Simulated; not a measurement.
# BiNaSe2, a composed functional: a self-consistent calculation at fixed positions

Program: an electronic-structure code (development build), plane waves with its own PAW datasets. The cell is a known structure type with other elements put in, at an estimated volume. It was generated, and needn't be a real material.

## Input

Lengths are in Å, energies in eV and positions fractional. Keys for the starting density, mixing and convergence are left out.

```yaml
crystal:
  lattice:
    - [2.051543, 3.553371, 0.0]
    - [-2.051543, 3.553371, 0.0]
    - [0.0, -2.368914, 7.31761]
  atoms:
    - { symbol: Bi, position: [0.0, 0.0, 0.0] }
    - { symbol: Na, position: [0.5, 0.5, 0.5] }
    - { symbol: Se, position: [0.73773, 0.73773, 0.21319] }
    - { symbol: Se, position: [0.26227, 0.26227, 0.78681] }
kpoints:
  mp_grid: { grid: [3, 3, 2], shift: [0, 0, 0] }
magnetization:
  spin_polarized: false
scf:
  occupations: { method: fermi_dirac }
hamiltonian:
  pseudopotentials: { kind: paw }
  xc: { preset: r2scan0, exx: 0.146 }
basis:
  ecutwfc: 500
```

## Result

The hybrid ran on the mesh above. Its free energy and density were then corrected to a 5×5×3 mesh, by adding the change that an r2SCAN run showed between the two meshes.

- Free energy: -24856.5783 eV per cell, -6214.1446 eV per atom (its zero depends on the PAW datasets)
- Valence electrons: 56
- k-points at the start of the run: 8
- Spin: not polarised

Electrons near each atom are the smooth valence density's integral over a sphere (radii in Å: Bi 1.40, Na 1.40, Se 1.40). The spheres may overlap, only waves up to 11 Å⁻¹ are summed, and the values aren't ionic charges.

| Atom | Electrons |
|---|---|
| Bi 1 | 12.67 |
| Na 2 | 8.21 |
| Se 3 | 15.10 |
| Se 4 | 15.10 |

Long-wave Fourier components of the smooth valence density, as the integral over the cell of the density times exp(-iG·r), in electrons:

| h k l | d, Å | Re | Im |
|---|---|---|---|
| 0 0 1 | 7.318 | 11.6 | 0.00 |
| 0 0 2 | 3.659 | -5.48 | 0.00 |
| 1 1 -1 | 3.508 | 0.19 | 0.00 |
| 0 1 0 | 3.508 | 0.19 | 0.00 |
| 1 0 0 | 3.508 | 0.19 | 0.00 |
| 1 1 0 | 3.381 | -7.51 | 0.00 |
| 0 1 -1 | 3.381 | -7.51 | 0.00 |
| 1 0 -1 | 3.381 | -7.51 | 0.00 |
| 1 1 -2 | 2.983 | 35.2 | 0.00 |
| 0 1 1 | 2.983 | 35.2 | 0.00 |
| 1 0 1 | 2.983 | 35.2 | 0.00 |
| 0 1 -2 | 2.762 | -6.99 | 0.00 |
| 1 0 -2 | 2.762 | -6.99 | 0.00 |
| 1 1 1 | 2.762 | -6.99 | 0.00 |

This state isn't known to be the ground state.
